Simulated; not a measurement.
# SiSc2H2, PBE: a self-consistent calculation at fixed positions

Program: an electronic-structure code (development build), plane waves with its own PAW datasets. The cell is a known structure type with other elements put in, then strained and with its atoms displaced. It was generated, and needn't be a real material.

## Input

Lengths are in Å, energies in eV and positions fractional. Keys for the starting density, mixing and convergence are left out.

```yaml
crystal:
  lattice:
    - [0.06525, 3.431437, 0.050633]
    - [3.413425, 0.06525, -0.057424]
    - [1.831485, 1.667092, -5.353657]
  atoms:
    - { symbol: Si, position: [0.960461, 0.965665, 0.016846] }
    - { symbol: Sc, position: [0.338874, 0.324348, 0.321063] }
    - { symbol: Sc, position: [0.623819, 0.633788, 0.726033] }
    - { symbol: H, position: [0.132387, 0.166795, 0.739872] }
    - { symbol: H, position: [0.823399, 0.789993, 0.324562] }
kpoints:
  mp_grid: { grid: [6, 6, 4], shift: [0.5, 0.0, 0.5] }
magnetization:
  spin_polarized: false
scf:
  occupations: { method: fermi_dirac, width: 0.1298 }
  lower_state_search: "off"
hamiltonian:
  pseudopotentials: { kind: paw }
  xc: pbe
basis:
  ecutwfc: 420
```

## Result

- Free energy: -4939.6196 eV per cell, -987.9239 eV per atom (its zero depends on the PAW datasets)
- Energy extrapolated to zero smearing: -4939.5380 eV per cell
- Valence electrons: 28
- k-points at the start of the run: 72
- Spin: not polarised

Electrons near each atom are the smooth valence density's integral over a sphere (radii in Å: Si 1.40, Sc 1.40, H 0.66). The spheres may overlap, only waves up to 11 Å⁻¹ are summed, and the values aren't ionic charges.

| Atom | Electrons |
|---|---|
| Si 1 | 3.72 |
| Sc 2 | 9.60 |
| Sc 3 | 9.64 |
| H 4 | 0.73 |
| H 5 | 0.68 |

Long-wave Fourier components of the smooth valence density, as its integral over the cell times exp(-iG·r), in electrons:

| h k l | d, Å | Re | Im |
|---|---|---|---|
| 0 0 1 | 5.346 | -2.98 | 0.59 |
| 1 0 0 | 3.294 | -6.37 | -0.52 |
| 0 1 1 | 3.282 | -6.01 | 0.22 |
| 1 0 1 | 3.236 | -5.37 | 0.37 |
| 0 1 0 | 3.216 | -5.72 | -0.62 |
| 0 0 2 | 2.673 | -9.09 | 2.98 |
| 1 0 -1 | 2.510 | 9.15 | 2.44 |
| 0 1 2 | 2.508 | 9.53 | -1.36 |
| 1 1 1 | 2.466 | 11.8 | 1.29 |
| 1 0 2 | 2.433 | 9.24 | -1.45 |
| 0 1 -1 | 2.422 | 8.87 | 2.49 |
| 1 -1 0 | 2.372 | 11.3 | -0.12 |
| 1 1 2 | 2.242 | -2.43 | 0.19 |
| 1 1 0 | 2.237 | -2.92 | -0.73 |

This state isn't known to be the ground state.
